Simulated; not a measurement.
# Zn2Pb2Ca, a composed functional: a self-consistent calculation at fixed positions

Program: an electronic-structure code (development build), plane waves with its own PAW datasets. The cell is a known structure type with other elements put in, then strained and with its atoms displaced. It was generated, and needn't be a real material.

## Input

Lengths are in Å, energies in eV and positions fractional. Keys for the starting density, mixing and convergence are left out.

```yaml
crystal:
  lattice:
    - [2.242558, 3.863884, 0.035829]
    - [-2.25804, 3.872823, 0.031854]
    - [0.00673, 0.066154, 7.587465]
  atoms:
    - { symbol: Zn, position: [0.3523, 0.321004, 0.635362] }
    - { symbol: Zn, position: [0.71601, 0.660302, 0.364784] }
    - { symbol: Pb, position: [0.35165, 0.354011, 0.255692] }
    - { symbol: Pb, position: [0.663344, 0.658036, 0.742141] }
    - { symbol: Ca, position: [0.985563, 0.986368, 0.999493] }
kpoints:
  mp_grid: { grid: [5, 5, 3], shift: [0.0, 0.5, 0.5] }
magnetization:
  spin_polarized: false
scf:
  occupations: { method: fermi_dirac }
  lower_state_search: "off"
hamiltonian:
  pseudopotentials: { kind: paw }
  xc: { exchange: { slater: 0.72, rpw86: 0.28 }, correlation: lyp }
basis:
  ecutwfc: 420
```

## Result

- Free energy: -31530.0145 eV per cell, -6306.0029 eV per atom (its zero depends on the PAW datasets)
- Energy extrapolated to zero smearing: -31529.9643 eV per cell
- Valence electrons: 62
- k-points at the start of the run: 38
- Spin: not polarised

Electrons near each atom are the smooth valence density's integral over a sphere (radii in Å: Zn 1.40, Pb 1.40, Ca 1.40). The spheres may overlap, only waves up to 11 Å⁻¹ are summed, and the values aren't ionic charges.

| Atom | Electrons |
|---|---|
| Zn 1 | 11.22 |
| Zn 2 | 11.23 |
| Pb 3 | 12.20 |
| Pb 4 | 12.19 |
| Ca 5 | 8.45 |

Long-wave Fourier components of the smooth valence density, as its integral over the cell times exp(-iG·r), in electrons:

| h k l | d, Å | Re | Im |
|---|---|---|---|
| 0 0 1 | 7.587 | -7.06 | 0.03 |
| 0 1 0 | 3.897 | -13.4 | 0.45 |
| 1 0 0 | 3.883 | -11.5 | 2.80 |
| 1 1 0 | 3.868 | -11.2 | 3.52 |
| 0 0 2 | 3.793 | -14.2 | -0.21 |
| 0 1 1 | 3.477 | 10.2 | 2.01 |
| 1 0 1 | 3.471 | 9.28 | -2.56 |
| 1 1 1 | 3.470 | 18.6 | 0.45 |
| 0 1 -1 | 3.456 | 14.4 | -0.49 |
| 1 0 -1 | 3.442 | 13.4 | 1.35 |
| 1 1 -1 | 3.422 | 8.22 | -0.27 |
| 1 1 2 | 2.732 | 22.5 | -1.54 |
| 0 1 2 | 2.728 | 0.96 | -0.48 |
| 1 0 2 | 2.728 | 0.32 | 3.11 |

This state isn't known to be the ground state.
